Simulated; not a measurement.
# Ba2B2O6Mg, r2SCAN: a self-consistent calculation at fixed positions

Program: an electronic-structure code (development build), plane waves with its own PAW datasets. The cell is strained, with displaced atoms. It was generated, and needn't be a real material.

## Input

Lengths are in Å, energies in eV and positions fractional. Keys for the starting density, mixing and convergence are left out.

```yaml
crystal:
  lattice:
    - [2.618713, 4.561724, 0.011505]
    - [-2.61234, 4.558044, -0.066993]
    - [0.078779, -3.07294, 5.421532]
  atoms:
    - { symbol: Ba, position: [0.254857, 0.227854, 0.650569] }
    - { symbol: Ba, position: [0.751456, 0.771811, 0.312048] }
    - { symbol: B, position: [0.38957, 0.425078, 0.220078] }
    - { symbol: B, position: [0.603909, 0.615553, 0.770308] }
    - { symbol: O, position: [0.25567, 0.696985, 0.21933] }
    - { symbol: O, position: [0.271564, 0.268019, 0.236575] }
    - { symbol: O, position: [0.679333, 0.279344, 0.231259] }
    - { symbol: O, position: [0.766376, 0.241187, 0.780084] }
    - { symbol: O, position: [0.288275, 0.740301, 0.763216] }
    - { symbol: O, position: [0.739384, 0.760128, 0.801783] }
    - { symbol: Mg, position: [0.947907, 0.010403, 0.959031] }
kpoints:
  mp_grid: { grid: [4, 4, 4], shift: [0.0, 0.5, 0.5] }
magnetization:
  spin_polarized: false
scf:
  occupations: { method: fermi_dirac }
  lower_state_search: "off"
hamiltonian:
  pseudopotentials: { kind: paw }
  xc: r2scan
basis:
  ecutwfc: 500
```

## Result

- Free energy: -17593.0513 eV per cell, -1599.3683 eV per atom (its zero depends on the PAW datasets)
- Energy extrapolated to zero smearing: -17593.0513 eV per cell
- Valence electrons: 72
- k-points at the start of the run: 32
- Spin: not polarised

Electrons near each atom are the smooth valence density's integral over a sphere (radii in Å: Ba 1.40, B 1.15, O 0.95, Mg 1.40). The spheres may overlap, only waves up to 11 Å⁻¹ are summed, and the values aren't ionic charges.

| Atom | Electrons |
|---|---|
| Ba 1 | 7.46 |
| Ba 2 | 7.46 |
| B 3 | 6.80 |
| B 4 | 5.22 |
| O 5 | 6.06 |
| O 6 | 5.99 |
| O 7 | 6.01 |
| O 8 | 5.85 |
| O 9 | 5.87 |
| O 10 | 6.15 |
| Mg 11 | 10.65 |

Long-wave Fourier components of the smooth valence density, as the integral over the cell of the density times exp(-iG·r), in electrons:

| h k l | d, Å | Re | Im |
|---|---|---|---|
| 0 0 1 | 5.401 | 7.96 | 1.04 |
| 1 1 -1 | 4.403 | 4.57 | -0.21 |
| 1 0 0 | 4.394 | 0.43 | 2.15 |
| 0 1 0 | 4.330 | 3.70 | -0.50 |
| 0 1 -1 | 4.011 | 9.27 | -4.18 |
| 1 1 0 | 3.953 | 8.57 | 5.14 |
| 1 0 -1 | 3.927 | 10.7 | 0.99 |
| 1 0 1 | 3.053 | 0.59 | 7.58 |
| 1 1 -2 | 3.047 | -0.48 | -2.91 |
| 0 1 1 | 2.974 | 1.33 | 6.20 |
| 0 0 2 | 2.700 | -22.8 | 4.16 |
| 0 1 -2 | 2.677 | 15.8 | -5.13 |
| 2 1 -1 | 2.630 | 6.03 | 1.06 |
| 1 1 1 | 2.626 | 15.7 | 4.09 |

This state isn't known to be the ground state.
